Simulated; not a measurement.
# CdGa2Te4S, PBE: a self-consistent calculation at fixed positions

Program: an electronic-structure code (development build), plane waves with its own PAW datasets. The cell is a crystal's, with a point defect. It was generated, and needn't be a real material.

## Input

Lengths are in Å, energies in eV and positions fractional. Keys for the starting density, mixing and convergence are left out.

```yaml
crystal:
  lattice:
    - [-0.018349, 6.339571, 0.071409]
    - [6.367539, -0.018349, -0.002235]
    - [3.176762, 3.091406, -6.109853]
  atoms:
    - { symbol: Cd, position: [0.029072, 0.019595, 0.968661] }
    - { symbol: Ga, position: [0.743024, 0.251133, 0.491738] }
    - { symbol: Ga, position: [0.513625, 0.502663, 0.988827] }
    - { symbol: Te, position: [0.414576, 0.413317, 0.723841] }
    - { symbol: Te, position: [0.594098, 0.084866, 0.291137] }
    - { symbol: Te, position: [0.859343, 0.871373, 0.747682] }
    - { symbol: Te, position: [0.100571, 0.608394, 0.284616] }
    - { symbol: S, position: [0.578728, 0.574598, 0.272012] }
kpoints:
  mp_grid: { grid: [3, 3, 3], shift: [0.0, 0.0, 0.0] }
magnetization:
  spin_polarized: false
scf:
  occupations: { method: fermi_dirac }
  lower_state_search: "off"
hamiltonian:
  pseudopotentials: { kind: paw }
  xc: pbe
total_charge: 1
basis:
  ecutwfc: 420
```

## Result

- Free energy: -44649.6891 eV per cell, -5581.2111 eV per atom (its zero depends on the PAW datasets)
- Energy extrapolated to zero smearing: -44649.6224 eV per cell
- Valence electrons: 115
- k-points at the start of the run: 14
- Spin: not polarised

Electrons near each atom are the smooth valence density's integral over a sphere (radii in Å: Cd 1.40, Ga 1.40, Te 1.40, S 1.32). The spheres may overlap, only waves up to 11 Å⁻¹ are summed, and the values aren't ionic charges.

| Atom | Electrons |
|---|---|
| Cd 1 | 18.64 |
| Ga 2 | 12.03 |
| Ga 3 | 11.91 |
| Te 4 | 14.07 |
| Te 5 | 13.97 |
| Te 6 | 14.07 |
| Te 7 | 13.99 |
| S 8 | 5.11 |

Long-wave Fourier components of the smooth valence density, as its integral over the cell times exp(-iG·r), in electrons:

| h k l | d, Å | Re | Im |
|---|---|---|---|
| 0 0 1 | 6.143 | 7.87 | -0.57 |
| 1 0 0 | 5.685 | -2.05 | 14.5 |
| 0 1 1 | 5.655 | 8.11 | 13.8 |
| 0 1 0 | 5.652 | 0.65 | -6.82 |
| 1 0 1 | 5.582 | 8.14 | -8.96 |
| 1 -1 0 | 4.505 | 20.4 | -1.45 |
| 1 1 1 | 4.479 | 13.1 | 0.12 |
| 1 -1 -1 | 3.662 | 37.8 | -44.5 |
| 1 1 0 | 3.646 | 32.4 | 32.8 |
| 1 -1 1 | 3.605 | 36.5 | 42.1 |
| 1 1 2 | 3.593 | 30.7 | -36.4 |
| 1 0 -1 | 3.476 | 7.87 | -13.8 |
| 0 1 2 | 3.446 | 6.89 | -9.03 |
| 0 1 -1 | 3.444 | 5.56 | 5.94 |

This state isn't known to be the ground state.
